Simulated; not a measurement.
# NdRh, r2SCANh: a self-consistent calculation at fixed positions

Program: an electronic-structure code (development build), plane waves with its own PAW datasets. The cell is a known structure type with other elements put in, at an estimated volume. It was generated, and needn't be a real material.

## Input

Lengths are in Å, energies in eV and positions fractional. Keys for the starting density, mixing and convergence are left out.

```yaml
crystal:
  lattice:
    - [0.0, 2.844666, 2.844666]
    - [2.844666, 0.0, 2.844666]
    - [2.844666, 2.844666, 0.0]
  atoms:
    - { symbol: Nd, position: [0.5, 0.5, 0.5], spin: 3.0 }
    - { symbol: Rh, position: [0.0, 0.0, 0.0], spin: 1.0 }
kpoints:
  mp_grid: { grid: [6, 6, 6], shift: [0, 0, 0] }
magnetization:
  spin_polarized: true
scf:
  occupations: { method: fermi_dirac }
hamiltonian:
  pseudopotentials: { kind: paw }
  xc: r2scanh
basis:
  ecutwfc: 500
```

## Result

- Free energy: -13760.4842 eV per cell, -6880.2421 eV per atom (its zero depends on the PAW datasets)
- Energy extrapolated to zero smearing: -13760.4813 eV per cell
- Valence electrons: 31
- k-points at the start of the run: 16
- Spin: collinear
- Total spin moment of the cell: about 3.0 μB

Electrons near each atom are the smooth valence density's integral over a sphere (radii in Å: Nd 1.40, Rh 1.40). The spheres may overlap, only waves up to 11 Å⁻¹ are summed, and the values aren't ionic charges. The spin moments are the program's own, from other spheres that don't overlap.

| Atom | Electrons | Spin moment, μB |
|---|---|---|
| Nd 1 | 11.61 | 3.01 |
| Rh 2 | 16.46 | -0.11 |

Long-wave Fourier components of the smooth valence density, as the integral over the cell of the density times exp(-iG·r), in electrons:

| h k l | d, Å | Re | Im |
|---|---|---|---|
| 0 0 1 | 3.285 | 4.37 | 0.00 |
| 0 1 0 | 3.285 | 4.37 | 0.00 |
| 1 0 0 | 3.285 | 4.37 | 0.00 |
| 1 1 1 | 3.285 | 4.37 | 0.00 |
| 0 1 1 | 2.845 | 16.4 | 0.00 |
| 1 0 1 | 2.845 | 16.4 | 0.00 |
| 1 1 0 | 2.845 | 16.4 | 0.00 |
| 0 1 -1 | 2.011 | 9.94 | 0.00 |
| 1 0 -1 | 2.011 | 9.93 | 0.00 |
| 1 1 2 | 2.011 | 9.94 | 0.00 |
| 1 2 1 | 2.011 | 9.95 | 0.00 |
| 1 -1 0 | 2.011 | 9.95 | 0.00 |
| 2 1 1 | 2.011 | 9.95 | 0.00 |
| 0 1 2 | 1.715 | 3.14 | 0.00 |

This state isn't known to be the ground state. A hybrid can settle in a wrong state on a partly filled d or f shell, so these values are doubtful.
